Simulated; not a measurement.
# Rb4Mn2Na2O8, PBE: a self-consistent calculation at fixed positions

Program: an electronic-structure code (development build), plane waves with its own PAW datasets. The cell is strained, with displaced atoms. It was generated, and needn't be a real material.

## Input

Lengths are in Å, energies in eV and positions fractional. Keys for the starting density, mixing and convergence are left out.

```yaml
crystal:
  lattice:
    - [6.159855, -0.080907, 0.070061]
    - [-0.081924, 6.150526, 0.01144]
    - [-0.226897, 0.019411, 8.15575]
  atoms:
    - { symbol: Rb, position: [0.30127, 0.257371, 0.499814] }
    - { symbol: Rb, position: [0.726651, 0.773351, 0.513019] }
    - { symbol: Rb, position: [0.871476, 0.248693, 0.79813] }
    - { symbol: Rb, position: [0.160159, 0.757056, 0.184087] }
    - { symbol: Mn, position: [0.794146, 0.248401, 0.26494] }
    - { symbol: Mn, position: [0.193789, 0.740035, 0.733939] }
    - { symbol: Na, position: [0.391512, 0.246989, 0.009296] }
    - { symbol: Na, position: [0.646198, 0.748226, 0.000706] }
    - { symbol: O, position: [0.799523, 0.259164, 0.453355] }
    - { symbol: O, position: [0.220585, 0.742786, 0.542447] }
    - { symbol: O, position: [0.027287, 0.238942, 0.171176] }
    - { symbol: O, position: [0.967475, 0.771928, 0.810182] }
    - { symbol: O, position: [0.649541, 0.011346, 0.179971] }
    - { symbol: O, position: [0.362947, 0.51971, 0.830602] }
    - { symbol: O, position: [0.337864, 8.0e-05, 0.826571] }
    - { symbol: O, position: [0.629462, 0.499209, 0.200605] }
kpoints:
  mp_grid: { grid: [3, 3, 3], shift: [0.5, 0.0, 0.5] }
magnetization:
  spin_polarized: false
scf:
  occupations: { method: fermi_dirac }
  lower_state_search: "off"
hamiltonian:
  pseudopotentials: { kind: paw }
  xc: pbe
basis:
  ecutwfc: 420
```

## Result

- Free energy: -28383.0714 eV per cell, -1773.9420 eV per atom (its zero depends on the PAW datasets)
- Energy extrapolated to zero smearing: -28382.8291 eV per cell
- Valence electrons: 132
- k-points at the start of the run: 14
- Spin: not polarised

Electrons near each atom are the smooth valence density's integral over a sphere (radii in Å: Rb 1.40, Mn 1.40, Na 1.40, O 0.95). The spheres may overlap, only waves up to 11 Å⁻¹ are summed, and the values aren't ionic charges.

| Atom | Electrons |
|---|---|
| Rb 1 | 7.46 |
| Rb 2 | 7.47 |
| Rb 3 | 7.45 |
| Rb 4 | 7.45 |
| Mn 5 | 17.22 |
| Mn 6 | 17.28 |
| Na 7 | 8.43 |
| Na 8 | 8.40 |
| O 9 | 5.84 |
| O 10 | 5.78 |
| O 11 | 5.68 |
| O 12 | 5.81 |
| O 13 | 5.58 |
| O 14 | 5.54 |
| O 15 | 5.51 |
| O 16 | 5.52 |

Long-wave Fourier components of the smooth valence density, as its integral over the cell times exp(-iG·r), in electrons:

| h k l | d, Å | Re | Im |
|---|---|---|---|
| 0 0 1 | 8.158 | 7.68 | -0.04 |
| 1 0 0 | 6.158 | 2.23 | 0.54 |
| 0 1 0 | 6.149 | 1.07 | 0.13 |
| 1 0 -1 | 4.954 | -40.3 | -3.81 |
| 0 1 1 | 4.920 | -26.8 | -0.07 |
| 0 1 -1 | 4.900 | 29.1 | 0.38 |
| 1 0 1 | 4.877 | 21.1 | 2.47 |
| 1 -1 0 | 4.410 | -17.3 | 0.24 |
| 1 1 0 | 4.295 | 21.1 | 2.78 |
| 0 0 2 | 4.079 | -17.1 | -1.84 |
| 1 -1 -1 | 3.903 | 0.52 | -1.80 |
| 1 -1 1 | 3.856 | 19.0 | -0.05 |
| 1 1 -1 | 3.814 | 1.89 | 0.53 |
| 1 1 1 | 3.787 | -18.5 | -1.78 |

This state isn't known to be the ground state.
